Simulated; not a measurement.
# Ba2Cd2Ge2F2, r2SCANh: a self-consistent calculation at fixed positions

Program: an electronic-structure code (development build), plane waves with its own PAW datasets. The cell is a known structure type with other elements put in, at an estimated volume. It was generated, and needn't be a real material.

## Input

Lengths are in Å, energies in eV and positions fractional. Keys for the starting density, mixing and convergence are left out.

```yaml
crystal:
  lattice:
    - [4.396099, 0.0, 0.0]
    - [0.0, 4.396099, 0.0]
    - [0.0, 0.0, 9.350542]
  atoms:
    - { symbol: Ba, position: [0.25, 0.25, 0.35865] }
    - { symbol: Ba, position: [0.75, 0.75, 0.64135] }
    - { symbol: Cd, position: [0.25, 0.75, 0.0] }
    - { symbol: Cd, position: [0.75, 0.25, 0.0] }
    - { symbol: Ge, position: [0.25, 0.25, 0.81486] }
    - { symbol: Ge, position: [0.75, 0.75, 0.18514] }
    - { symbol: F, position: [0.25, 0.75, 0.5] }
    - { symbol: F, position: [0.75, 0.25, 0.5] }
kpoints:
  mp_grid: { grid: [3, 3, 1], shift: [0, 0, 0] }
magnetization:
  spin_polarized: false
scf:
  occupations: { method: fermi_dirac }
hamiltonian:
  pseudopotentials: { kind: paw }
  xc: r2scanh
basis:
  ecutwfc: 500
```

## Result

The hybrid ran on the mesh above. Its free energy and density were then corrected to a 4×4×2 mesh, by adding the change that an r2SCAN run showed between the two meshes.

- Free energy: -38697.2671 eV per cell, -4837.1584 eV per atom (its zero depends on the PAW datasets)
- Valence electrons: 102
- k-points at the start of the run: 3
- Spin: not polarised

Electrons near each atom are the smooth valence density's integral over a sphere (radii in Å: Ba 1.40, Cd 1.40, Ge 1.40, F 0.96). The spheres may overlap, only waves up to 11 Å⁻¹ are summed, and the values aren't ionic charges.

| Atom | Electrons |
|---|---|
| Ba 1 | 7.39 |
| Ba 2 | 7.39 |
| Cd 3 | 18.75 |
| Cd 4 | 18.75 |
| Ge 5 | 12.86 |
| Ge 6 | 12.86 |
| F 7 | 6.77 |
| F 8 | 6.77 |

Long-wave Fourier components of the smooth valence density, as its integral over the cell times exp(-iG·r), in electrons:

| h k l | d, Å | Re | Im |
|---|---|---|---|
| 0 0 1 | 9.351 | 24.0 | 0.00 |
| 0 0 2 | 4.675 | 27.5 | 0.00 |
| 0 1 1 | 3.978 | 12.5 | 0.00 |
| 0 1 -1 | 3.978 | -12.5 | 0.00 |
| 1 0 1 | 3.978 | 12.5 | 0.00 |
| 1 0 -1 | 3.978 | -12.5 | 0.00 |
| 0 1 2 | 3.203 | 22.1 | 0.00 |
| 0 1 -2 | 3.203 | -22.1 | 0.00 |
| 1 0 2 | 3.203 | 22.1 | 0.00 |
| 1 0 -2 | 3.203 | -22.1 | 0.00 |
| 0 0 3 | 3.117 | 4.29 | 0.00 |
| 1 1 0 | 3.108 | 11.8 | 0.00 |
| 1 -1 0 | 3.108 | -11.8 | 0.00 |
| 1 1 1 | 2.950 | 12.3 | 0.00 |

This state isn't known to be the ground state.
